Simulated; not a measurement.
# Ba2Au4S4, a composed functional: a self-consistent calculation at fixed positions

Program: an electronic-structure code (development build), plane waves with its own PAW datasets. The cell is strained, with displaced atoms. It was generated, and needn't be a real material.

## Input

Lengths are in Å, energies in eV and positions fractional. Keys for the starting density, mixing and convergence are left out.

```yaml
crystal:
  lattice:
    - [0.022442, 6.579841, 0.00549]
    - [6.527885, 0.022442, -0.004998]
    - [3.280165, 3.295648, -6.587978]
  atoms:
    - { symbol: Ba, position: [0.37333, 0.625678, 0.76014] }
    - { symbol: Ba, position: [0.600166, 0.376154, 0.262853] }
    - { symbol: Au, position: [0.992311, 0.484449, 0.506055] }
    - { symbol: Au, position: [0.499622, 0.995086, 0.996259] }
    - { symbol: Au, position: [0.004168, 0.010403, 0.495764] }
    - { symbol: Au, position: [0.99426, 0.996387, 0.993266] }
    - { symbol: S, position: [0.121274, 0.379628, 0.251811] }
    - { symbol: S, position: [0.386326, 0.140077, 0.720352] }
    - { symbol: S, position: [0.871229, 0.620936, 0.753213] }
    - { symbol: S, position: [0.624778, 0.85917, 0.262279] }
kpoints:
  mp_grid: { grid: [3, 3, 3], shift: [0.5, 0.5, 0.5] }
magnetization:
  spin_polarized: false
scf:
  occupations: { method: fermi_dirac, width: 0.0386 }
  lower_state_search: "off"
hamiltonian:
  pseudopotentials: { kind: paw }
  xc: { exchange: r2scan, correlation: pbe }
basis:
  ecutwfc: 500
```

## Result

- Free energy: -68208.4307 eV per cell, -6820.8431 eV per atom (its zero depends on the PAW datasets)
- Energy extrapolated to zero smearing: -68208.4307 eV per cell
- Valence electrons: 120
- k-points at the start of the run: 14
- Spin: not polarised

Electrons near each atom are the smooth valence density's integral over a sphere (radii in Å: Ba 1.40, Au 1.40, S 1.32). The spheres may overlap, only waves up to 11 Å⁻¹ are summed, and the values aren't ionic charges.

| Atom | Electrons |
|---|---|
| Ba 1 | 7.30 |
| Ba 2 | 7.32 |
| Au 3 | 17.95 |
| Au 4 | 17.77 |
| Au 5 | 17.91 |
| Au 6 | 17.81 |
| S 7 | 5.61 |
| S 8 | 5.39 |
| S 9 | 5.45 |
| S 10 | 5.42 |

Long-wave Fourier components of the smooth valence density, as its integral over the cell times exp(-iG·r), in electrons:

| h k l | d, Å | Re | Im |
|---|---|---|---|
| 0 0 1 | 6.588 | -1.46 | 1.24 |
| 1 0 0 | 5.891 | 22.3 | 0.46 |
| 1 0 1 | 5.883 | -23.3 | 0.91 |
| 0 1 1 | 5.853 | 23.1 | 4.90 |
| 0 1 0 | 5.846 | 22.3 | -1.72 |
| 1 1 1 | 4.650 | 0.82 | 3.29 |
| 1 -1 0 | 4.618 | 1.19 | 2.01 |
| 1 1 0 | 3.799 | -4.75 | -2.12 |
| 1 1 2 | 3.799 | 4.72 | 0.50 |
| 1 -1 -1 | 3.786 | -4.92 | 1.92 |
| 1 -1 1 | 3.778 | 4.65 | -1.25 |
| 1 0 -1 | 3.656 | -31.9 | -0.60 |
| 1 0 2 | 3.650 | 32.5 | 0.85 |
| 0 1 2 | 3.647 | 32.8 | 0.24 |

This state isn't known to be the ground state.
